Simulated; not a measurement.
# Cr4P4, r2SCAN with spin-orbit coupling: a self-consistent calculation at fixed positions

Program: an electronic-structure code (development build), plane waves with its own PAW datasets. The cell is strained, with displaced atoms. It was generated, and needn't be a real material.

## Input

Lengths are in Å, energies in eV and positions fractional. Keys for the starting density, mixing and convergence are left out.

```yaml
crystal:
  lattice:
    - [6.05523, 0.005739, -0.014457]
    - [0.005184, 5.416123, 0.011773]
    - [-0.007618, 0.006867, 3.181987]
  atoms:
    - { symbol: Cr, position: [0.188468, 0.002177, 0.225844], spin: 3, spin_axis: [-0.00239, 0.00216, 0.99999] }
    - { symbol: Cr, position: [0.868233, 0.975268, 0.752009], spin: -3, spin_axis: [-0.00239, 0.00216, 0.99999] }
    - { symbol: Cr, position: [0.67063, 0.485542, 0.692215], spin: 3, spin_axis: [-0.00239, 0.00216, 0.99999] }
    - { symbol: Cr, position: [0.314683, 0.548272, 0.204762], spin: -3, spin_axis: [-0.00239, 0.00216, 0.99999] }
    - { symbol: P, position: [0.64678, 0.23296, 0.23939] }
    - { symbol: P, position: [0.37624, 0.811434, 0.804101] }
    - { symbol: P, position: [0.116613, 0.373435, 0.77133] }
    - { symbol: P, position: [0.869357, 0.676315, 0.231423] }
kpoints:
  mp_grid: { grid: [3, 4, 6], shift: [0.5, 0.0, 0.0] }
magnetization:
  noncollinear: true
  spin_orbit: true
scf:
  occupations: { method: fermi_dirac }
hamiltonian:
  pseudopotentials: { kind: paw_fr }
  xc: r2scan
basis:
  ecutwfc: 500
```

## Result

- Free energy: -16560.9711 eV per cell, -2070.1214 eV per atom (its zero depends on the PAW datasets)
- Energy extrapolated to zero smearing: -16560.8982 eV per cell
- Valence electrons: 76
- k-points at the start of the run: 72
- Spin: spinor wavefunctions
- Total spin moment of the cell: about (0.0, 0.0, 0.0) μB

Electrons near each atom are the smooth valence density's integral over a sphere (radii in Å: Cr 1.40, P 1.39). The spheres may overlap, only waves up to 11 Å⁻¹ are summed, and the values aren't ionic charges. The spin moments are the program's own, under a smooth weight round each atom that overlaps its neighbours', so an atom can show some of a neighbour's spin and they needn't add up to the total.

| Atom | Electrons | Spin moment (x, y, z), μB |
|---|---|---|
| Cr 1 | 13.93 | 0.00, 0.00, 2.13 |
| Cr 2 | 13.77 | 0.01, -0.01, -2.25 |
| Cr 3 | 14.45 | 0.00, 0.00, 1.12 |
| Cr 4 | 14.52 | 0.00, 0.00, -0.93 |
| P 5 | 5.21 | 0.00, 0.00, 0.03 |
| P 6 | 5.65 | 0.00, 0.00, 0.01 |
| P 7 | 5.00 | 0.00, 0.00, -0.06 |
| P 8 | 5.18 | 0.00, 0.00, 0.01 |

Long-wave Fourier components of the smooth valence density, as the integral over the cell of the density times exp(-iG·r), in electrons:

| h k l | d, Å | Re | Im |
|---|---|---|---|
| 1 0 0 | 6.055 | 2.62 | -2.29 |
| 0 1 0 | 5.416 | -2.02 | 4.72 |
| 1 1 0 | 4.041 | 21.2 | -1.94 |
| 1 -1 0 | 4.033 | 14.3 | -2.65 |
| 0 0 1 | 3.182 | 2.27 | -0.26 |
| 2 0 0 | 3.028 | -19.8 | 1.83 |
| 1 0 -1 | 2.822 | 26.8 | -8.88 |
| 1 0 1 | 2.811 | -24.8 | -4.66 |
| 0 1 1 | 2.749 | 3.70 | 1.33 |
| 0 1 -1 | 2.738 | 0.77 | 1.62 |
| 0 2 0 | 2.708 | 29.6 | 0.15 |
| 2 1 0 | 2.645 | -5.08 | 3.17 |
| 2 -1 0 | 2.641 | 12.0 | 5.70 |
| 1 -1 -1 | 2.506 | -0.06 | -0.96 |

This state isn't known to be the ground state.
